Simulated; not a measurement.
# Ag2Li3Pb2, a composed functional: a self-consistent calculation at fixed positions

Program: an electronic-structure code (development build), plane waves with its own PAW datasets. The cell is a crystal's, with a point defect. It was generated, and needn't be a real material.

## Input

Lengths are in Å, energies in eV and positions fractional. Keys for the starting density, mixing and convergence are left out.

```yaml
crystal:
  lattice:
    - [-3.3503, -0.039319, 3.308634]
    - [3.393038, -0.007296, 3.351371]
    - [0.032023, 6.536608, -0.046615]
  atoms:
    - { symbol: Ag, position: [0.001991, 0.534854, 0.710542] }
    - { symbol: Ag, position: [0.517788, 0.070398, 0.242556] }
    - { symbol: Li, position: [0.445006, 0.897866, 0.737037] }
    - { symbol: Pb, position: [0.10238, 0.015216, 0.02264] }
    - { symbol: Pb, position: [0.493187, 0.516114, 0.509654] }
    - { symbol: Li, position: [0.017531, 0.024494, 0.553996] }
    - { symbol: Li, position: [0.501583, 0.529444, 0.967171] }
kpoints:
  mp_grid: { grid: [4, 4, 3], shift: [0.5, 0.5, 0.5] }
magnetization:
  spin_polarized: false
scf:
  occupations: { method: fermi_dirac, width: 0.049 }
  lower_state_search: "off"
hamiltonian:
  pseudopotentials: { kind: paw }
  xc:
    exchange: { pbe: { weight: 1.0, kappa: 1.202, mu: 0.1941 } }
    correlation: pbesol
basis:
  ecutwfc: 420
```

## Result

- Free energy: -39556.8133 eV per cell, -5650.9733 eV per atom (its zero depends on the PAW datasets)
- Energy extrapolated to zero smearing: -39556.7988 eV per cell
- Valence electrons: 75
- k-points at the start of the run: 24
- Spin: not polarised

Electrons near each atom are the smooth valence density's integral over a sphere (radii in Å: Ag 1.40, Li 1.40, Pb 1.40). The spheres may overlap, only waves up to 11 Å⁻¹ are summed, and the values aren't ionic charges.

| Atom | Electrons |
|---|---|
| Ag 1 | 18.19 |
| Ag 2 | 18.21 |
| Li 3 | 3.05 |
| Pb 4 | 12.17 |
| Pb 5 | 12.20 |
| Li 6 | 2.68 |
| Li 7 | 2.62 |

Long-wave Fourier components of the smooth valence density, as its integral over the cell times exp(-iG·r), in electrons:

| h k l | d, Å | Re | Im |
|---|---|---|---|
| 0 0 1 | 6.536 | -3.67 | 2.49 |
| 0 1 0 | 4.769 | 0.68 | -1.81 |
| 1 0 0 | 4.708 | -4.17 | -6.25 |
| 0 1 -1 | 3.858 | 29.4 | 24.7 |
| 1 0 -1 | 3.851 | 6.72 | -30.1 |
| 0 1 1 | 3.846 | 7.70 | -29.3 |
| 1 0 1 | 3.790 | 10.3 | 20.6 |
| 1 -1 0 | 3.371 | -8.86 | -9.38 |
| 1 1 0 | 3.329 | -7.60 | 1.65 |
| 0 0 2 | 3.268 | -7.92 | -11.6 |
| 1 -1 -1 | 3.008 | 4.45 | -3.06 |
| 1 -1 1 | 2.984 | -1.28 | -5.47 |
| 1 1 -1 | 2.984 | -4.19 | -3.20 |
| 1 1 1 | 2.950 | 5.56 | -6.04 |

This state isn't known to be the ground state.
